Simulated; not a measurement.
# B2N2Ti3Fe3, PBE +U: a self-consistent calculation at fixed positions

Program: an electronic-structure code (development build), plane waves with its own PAW datasets. The cell is a stack of two films. It was generated, and needn't be a real material.

## Input

Lengths are in Å, energies in eV and positions fractional. Keys for the starting density, mixing and convergence are left out.

```yaml
crystal:
  lattice:
    - [2.748707, 0.019755, -0.039266]
    - [-0.025715, -3.592072, 0.015853]
    - [-0.162526, -0.050408, 11.411618]
  atoms:
    - { symbol: B, position: [0.840418, 0.203123, 0.141848] }
    - { symbol: B, position: [0.360027, 0.69306, 0.054315] }
    - { symbol: "N", position: [0.830407, 0.568594, 0.135391] }
    - { symbol: "N", position: [0.341212, 0.029604, 0.068968] }
    - { symbol: Ti, position: [0.322877, 0.560922, 0.31263], spin: 1.0 }
    - { symbol: Ti, position: [0.284464, 0.574264, 0.547434], spin: -1.0 }
    - { symbol: Ti, position: [0.316358, 0.549652, 0.772753], spin: 1.0 }
    - { symbol: Fe, position: [0.850872, 0.046684, 0.422107], spin: -4.0 }
    - { symbol: Fe, position: [0.831139, 0.060706, 0.652625], spin: 4.0 }
    - { symbol: Fe, position: [0.803252, 0.075562, 0.886971], spin: -4.0 }
kpoints:
  mp_grid: { grid: [7, 5, 2], shift: [0.5, 0.0, 0.0] }
magnetization:
  spin_polarized: true
scf:
  occupations: { method: fermi_dirac, width: 0.0257 }
hamiltonian:
  pseudopotentials: { kind: paw }
  xc: pbe
  hubbard:
    projectors: all-electron-ortho-atomic
    sites:
      - { species: Fe, l: d, u_eff: 5.15 }
      - { species: Ti, l: d, u_eff: 2.56 }
basis:
  ecutwfc: 420
```

## Result

- Free energy: -22000.3772 eV per cell, -2200.0377 eV per atom (its zero depends on the PAW datasets)
- Energy extrapolated to zero smearing: -22000.3724 eV per cell
- Valence electrons: 100
- k-points at the start of the run: 36
- Spin: collinear
- Total spin moment of the cell: about -3.5 μB

Electrons near each atom are the smooth valence density's integral over a sphere (radii in Å: B 1.15, N 1.02, Ti 1.40, Fe 1.40). The spheres may overlap, only waves up to 11 Å⁻¹ are summed, and the values aren't ionic charges. The spin moments are the program's own, from other spheres that don't overlap.

| Atom | Electrons | Spin moment, μB |
|---|---|---|
| B 1 | 3.93 | -0.01 |
| B 2 | 4.28 | 0.00 |
| N 3 | 5.40 | -0.01 |
| N 4 | 5.45 | 0.02 |
| Ti 5 | 11.04 | 1.10 |
| Ti 6 | 11.36 | 1.12 |
| Ti 7 | 11.24 | 1.17 |
| Fe 8 | 15.90 | -2.60 |
| Fe 9 | 15.99 | -2.58 |
| Fe 10 | 15.52 | -2.76 |

Long-wave Fourier components of the smooth valence density, as its integral over the cell times exp(-iG·r), in electrons:

| h k l | d, Å | Re | Im |
|---|---|---|---|
| 0 0 1 | 11.408 | -12.6 | 10.9 |
| 0 0 2 | 5.704 | 0.41 | 5.35 |
| 0 0 3 | 3.803 | 0.34 | -4.84 |
| 0 1 0 | 3.592 | 11.9 | -3.74 |
| 0 1 1 | 3.434 | 6.07 | 6.95 |
| 0 1 -1 | 3.418 | -4.31 | -10.8 |
| 0 1 2 | 3.051 | 16.1 | 4.68 |
| 0 1 -2 | 3.028 | 8.52 | -8.36 |
| 0 0 4 | 2.852 | -19.6 | 0.22 |
| 1 0 0 | 2.748 | 7.85 | 9.87 |
| 1 0 -1 | 2.689 | 1.66 | -1.06 |
| 1 0 1 | 2.654 | -11.0 | 4.00 |
| 0 1 3 | 2.622 | 7.90 | -3.12 |
| 0 1 -3 | 2.600 | 5.38 | 0.67 |

This state isn't known to be the ground state.
